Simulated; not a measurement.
# O6Cr2, LDA with spin-orbit coupling: a self-consistent calculation at fixed positions

Program: an electronic-structure code (development build), plane waves with its own PAW datasets. The cell matches entry 1535017 of the Crystallography Open Database, at 1.000 times its volume per atom.

## Input

Lengths are in Å, energies in eV and positions fractional. Keys for the starting density, mixing and convergence are left out.

```yaml
crystal:
  lattice:
    - [2.3945, 4.2785, 0.0]
    - [2.3945, -4.2785, 0.0]
    - [0.0, 0.0, -5.743]
  atoms:
    - { symbol: O, position: [0.142, 0.458, 0.75] }
    - { symbol: O, position: [0.458, 0.142, 0.25] }
    - { symbol: Cr, position: [0.9, 0.1, 0.75] }
    - { symbol: Cr, position: [0.1, 0.9, 0.25] }
    - { symbol: O, position: [0.883, 0.883, 0.0] }
    - { symbol: O, position: [0.883, 0.883, 0.5] }
    - { symbol: O, position: [0.658, 0.208, 0.75] }
    - { symbol: O, position: [0.208, 0.658, 0.25] }
kpoints:
  mp_grid: { grid: [4, 4, 3], shift: [0.0, 0.0, 0.5] }
magnetization:
  noncollinear: true
  spin_orbit: true
scf:
  occupations: { method: cold, width: 0.077 }
hamiltonian:
  pseudopotentials: { kind: paw_fr }
  xc: lda
basis:
  ecutwfc: 420
```

## Result

- Free energy: -9971.8603 eV per cell, -1246.4825 eV per atom (its zero depends on the PAW datasets)
- Energy extrapolated to zero smearing: -9971.8603 eV per cell
- Valence electrons: 64
- k-points at the start of the run: 14
- Spin: spinor wavefunctions, with every site's spin moment under 0.01 μB

Electrons near each atom are the smooth valence density's integral over a sphere (radii in Å: O 0.95, Cr 1.40). The spheres may overlap, only waves up to 11 Å⁻¹ are summed, and the values aren't ionic charges.

| Atom | Electrons |
|---|---|
| O 1 | 5.73 |
| O 2 | 5.73 |
| Cr 3 | 17.08 |
| Cr 4 | 17.08 |
| O 5 | 5.70 |
| O 6 | 5.70 |
| O 7 | 5.71 |
| O 8 | 5.71 |

Long-wave Fourier components of the smooth valence density, as its integral over the cell times exp(-iG·r), in electrons:

| h k l | d, Å | Re | Im |
|---|---|---|---|
| 1 -1 0 | 4.279 | 3.16 | 0.00 |
| 0 1 0 | 4.179 | 21.9 | 0.94 |
| 1 0 0 | 4.179 | 21.9 | 0.94 |
| 1 -1 1 | 3.431 | -24.5 | 0.00 |
| 1 -1 -1 | 3.431 | 24.5 | 0.00 |
| 0 1 1 | 3.379 | 17.6 | -3.70 |
| 0 1 -1 | 3.379 | -17.6 | 3.70 |
| 1 0 1 | 3.379 | -17.6 | 3.70 |
| 1 0 -1 | 3.379 | 17.6 | -3.70 |
| 0 0 2 | 2.872 | -26.2 | 0.00 |
| 1 -2 0 | 2.451 | 5.85 | -13.3 |
| 2 -1 0 | 2.451 | 5.85 | 13.3 |
| 1 1 0 | 2.394 | 15.3 | 17.0 |
| 1 -1 2 | 2.384 | 12.6 | 0.00 |

This state isn't known to be the ground state.
